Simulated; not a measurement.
# Nd2Mo2P2, r2SCAN: a self-consistent calculation at fixed positions

Program: an electronic-structure code (development build), plane waves with its own PAW datasets. The cell is a known structure type with other elements put in, at an estimated volume. It was generated, and needn't be a real material.

## Input

Lengths are in Å, energies in eV and positions fractional. Keys for the starting density, mixing and convergence are left out.

```yaml
crystal:
  lattice:
    - [2.126911, 3.683915, 0.0]
    - [-2.126911, 3.683915, 0.0]
    - [0.0, 0.0, 7.740013]
  atoms:
    - { symbol: Nd, position: [0.0, 0.0, 0.5] }
    - { symbol: Nd, position: [0.0, 0.0, 0.0] }
    - { symbol: Mo, position: [0.6667, 0.6666, 0.75] }
    - { symbol: Mo, position: [0.3334, 0.3333, 0.25] }
    - { symbol: P, position: [0.3333, 0.3334, 0.75] }
    - { symbol: P, position: [0.6666, 0.6667, 0.25] }
kpoints:
  mp_grid: { grid: [5, 5, 3], shift: [0.0, 0.0, 0.0] }
magnetization:
  spin_polarized: false
scf:
  occupations: { method: fermi_dirac, width: 0.0535 }
  lower_state_search: standard
hamiltonian:
  pseudopotentials: { kind: paw }
  xc: r2scan
basis:
  ecutwfc: 500
```

## Result

- Free energy: -26141.5921 eV per cell, -4356.9320 eV per atom (its zero depends on the PAW datasets)
- Energy extrapolated to zero smearing: -26141.4792 eV per cell
- Valence electrons: 66
- k-points at the start of the run: 18
- Spin: not polarised

Electrons near each atom are the smooth valence density's integral over a sphere (radii in Å: Nd 1.40, Mo 1.40, P 1.39). The spheres may overlap, only waves up to 11 Å⁻¹ are summed, and the values aren't ionic charges.

| Atom | Electrons |
|---|---|
| Nd 1 | 11.62 |
| Nd 2 | 11.62 |
| Mo 3 | 12.82 |
| Mo 4 | 12.82 |
| P 5 | 4.84 |
| P 6 | 4.84 |

Long-wave Fourier components of the smooth valence density, as its integral over the cell times exp(-iG·r), in electrons:

| h k l | d, Å | Re | Im |
|---|---|---|---|
| 0 0 2 | 3.870 | -7.65 | 0.00 |
| 0 1 0 | 3.684 | 4.46 | 0.00 |
| 1 0 0 | 3.684 | 4.46 | 0.00 |
| 1 1 0 | 3.684 | 4.47 | 0.00 |
| 0 1 1 | 3.326 | -11.1 | -0.01 |
| 0 1 -1 | 3.326 | 11.1 | 0.01 |
| 1 0 1 | 3.326 | -11.1 | 0.01 |
| 1 0 -1 | 3.326 | 11.1 | -0.01 |
| 1 1 1 | 3.326 | 11.1 | 0.00 |
| 1 1 -1 | 3.326 | -11.1 | 0.00 |
| 0 1 2 | 2.668 | 19.1 | 0.00 |
| 0 1 -2 | 2.668 | 19.1 | 0.00 |
| 1 0 2 | 2.668 | 19.1 | 0.00 |
| 1 0 -2 | 2.668 | 19.1 | 0.00 |

This state isn't known to be the ground state.
